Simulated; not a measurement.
# Te4Au2Cl2, HSE06: a self-consistent calculation at fixed positions

Program: an electronic-structure code (development build), plane waves with its own PAW datasets. The cell matches entry 1510090 of the Crystallography Open Database, at 0.986 times its volume per atom.

## Input

Lengths are in Å, energies in eV and positions fractional. Keys for the starting density, mixing and convergence are left out.

```yaml
crystal:
  lattice:
    - [4.001344, 0.0, 0.0]
    - [2.000672, -5.905964, 0.0]
    - [0.0, 0.0, -8.732287]
  atoms:
    - { symbol: Te, position: [0.61077, 0.77846, 0.94839] }
    - { symbol: Te, position: [0.38923, 0.22154, 0.44839] }
    - { symbol: Te, position: [0.38923, 0.22154, 0.05161] }
    - { symbol: Te, position: [0.61077, 0.77846, 0.55161] }
    - { symbol: Au, position: [0.08659, 0.82682, 0.75] }
    - { symbol: Au, position: [0.91341, 0.17318, 0.25] }
    - { symbol: Cl, position: [0.8391, 0.3218, 0.75] }
    - { symbol: Cl, position: [0.1609, 0.6782, 0.25] }
kpoints:
  mp_grid: { grid: [3, 2, 1], shift: [0, 0, 0] }
magnetization:
  spin_polarized: false
scf:
  occupations: { method: fermi_dirac }
hamiltonian:
  pseudopotentials: { kind: paw }
  xc: hse06
basis:
  ecutwfc: 420
```

## Result

The hybrid ran on the mesh above. Its free energy and density were then corrected to a 5×3×2 mesh, by adding the change that a PBE run showed between the two meshes.

- Free energy: -56404.0225 eV per cell, -7050.5028 eV per atom (its zero depends on the PAW datasets)
- Valence electrons: 116
- k-points at the start of the run: 4
- Spin: not polarised

Electrons near each atom are the smooth valence density's integral over a sphere (radii in Å: Te 1.40, Au 1.40, Cl 1.28). The spheres may overlap, only waves up to 11 Å⁻¹ are summed, and the values aren't ionic charges.

| Atom | Electrons |
|---|---|
| Te 1 | 14.05 |
| Te 2 | 14.05 |
| Te 3 | 14.05 |
| Te 4 | 14.05 |
| Au 5 | 17.97 |
| Au 6 | 17.97 |
| Cl 7 | 6.19 |
| Cl 8 | 6.19 |

Long-wave Fourier components of the smooth valence density, as its integral over the cell times exp(-iG·r), in electrons:

| h k l | d, Å | Re | Im |
|---|---|---|---|
| 0 1 0 | 5.906 | 19.8 | 0.00 |
| 0 1 1 | 4.892 | -33.6 | 0.00 |
| 0 1 -1 | 4.892 | 33.6 | 0.00 |
| 0 0 2 | 4.366 | -1.98 | 0.00 |
| 1 0 0 | 3.790 | -5.41 | 0.00 |
| 1 1 0 | 3.790 | -5.40 | 0.00 |
| 0 1 2 | 3.511 | -2.52 | 0.00 |
| 0 1 -2 | 3.511 | -2.52 | 0.00 |
| 1 0 1 | 3.477 | -2.03 | 0.00 |
| 1 0 -1 | 3.477 | 2.03 | 0.00 |
| 1 1 1 | 3.477 | 2.03 | 0.00 |
| 1 1 -1 | 3.477 | -2.03 | 0.00 |
| 0 2 0 | 2.953 | -52.0 | 0.00 |
| 1 0 2 | 2.862 | -44.5 | 0.00 |

This state isn't known to be the ground state.
